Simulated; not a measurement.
# Ge4Ca2Be4, r2SCAN: a self-consistent calculation at fixed positions

Program: an electronic-structure code (development build), plane waves with its own PAW datasets. The cell is strained, with displaced atoms. It was generated, and needn't be a real material.

## Input

Lengths are in Å, energies in eV and positions fractional. Keys for the starting density, mixing and convergence are left out.

```yaml
crystal:
  lattice:
    - [4.056146, 0.040255, 0.036349]
    - [0.040255, 4.193542, 0.105257]
    - [0.089698, 0.259738, 10.302542]
  atoms:
    - { symbol: Ge, position: [0.258341, 0.243263, 0.363536] }
    - { symbol: Ge, position: [0.762911, 0.744274, 0.62741] }
    - { symbol: Ca, position: [0.25068, 0.268072, 0.747656] }
    - { symbol: Ca, position: [0.768097, 0.754349, 0.252418] }
    - { symbol: Be, position: [0.256575, 0.24936, 0.106641] }
    - { symbol: Be, position: [0.751681, 0.731713, 0.89163] }
    - { symbol: Ge, position: [0.736482, 0.244953, 0.002535] }
    - { symbol: Ge, position: [0.261549, 0.768364, 0.994449] }
    - { symbol: Be, position: [0.732272, 0.250755, 0.504437] }
    - { symbol: Be, position: [0.263139, 0.753824, 0.500015] }
kpoints:
  mp_grid: { grid: [5, 4, 2], shift: [0.0, 0.0, 0.5] }
magnetization:
  spin_polarized: false
scf:
  occupations: { method: gaussian, width: 0.059 }
  lower_state_search: "off"
hamiltonian:
  pseudopotentials: { kind: paw }
  xc: r2scan
basis:
  ecutwfc: 500
```

## Result

- Free energy: -21230.2929 eV per cell, -2123.0293 eV per atom (its zero depends on the PAW datasets)
- Energy extrapolated to zero smearing: -21230.2908 eV per cell
- Valence electrons: 84
- k-points at the start of the run: 20
- Spin: not polarised

Electrons near each atom are the smooth valence density's integral over a sphere (radii in Å: Ge 1.40, Ca 1.40, Be 1.31). The spheres may overlap, only waves up to 11 Å⁻¹ are summed, and the values aren't ionic charges.

| Atom | Electrons |
|---|---|
| Ge 1 | 13.03 |
| Ge 2 | 13.07 |
| Ca 3 | 8.40 |
| Ca 4 | 8.42 |
| Be 5 | 1.98 |
| Be 6 | 1.95 |
| Ge 7 | 13.13 |
| Ge 8 | 13.12 |
| Be 9 | 1.69 |
| Be 10 | 1.70 |

Long-wave Fourier components of the smooth valence density, as its integral over the cell times exp(-iG·r), in electrons:

| h k l | d, Å | Re | Im |
|---|---|---|---|
| 0 0 1 | 10.292 | 7.63 | -0.20 |
| 0 0 2 | 5.146 | 9.59 | 0.29 |
| 0 1 0 | 4.189 | 1.01 | -0.02 |
| 1 0 0 | 4.055 | -0.91 | -0.07 |
| 0 1 1 | 3.950 | -3.24 | -2.23 |
| 0 1 -1 | 3.814 | 6.21 | 1.07 |
| 1 0 1 | 3.795 | -5.42 | -0.15 |
| 1 0 -1 | 3.751 | 1.78 | -0.76 |
| 0 0 3 | 3.431 | 35.7 | 2.06 |
| 0 1 2 | 3.331 | 19.6 | 1.84 |
| 1 0 2 | 3.212 | 17.1 | -0.14 |
| 0 1 -2 | 3.172 | -15.4 | 0.21 |
| 1 0 -2 | 3.159 | -21.6 | 2.45 |
| 1 1 0 | 2.941 | -11.0 | 1.23 |

This state isn't known to be the ground state.
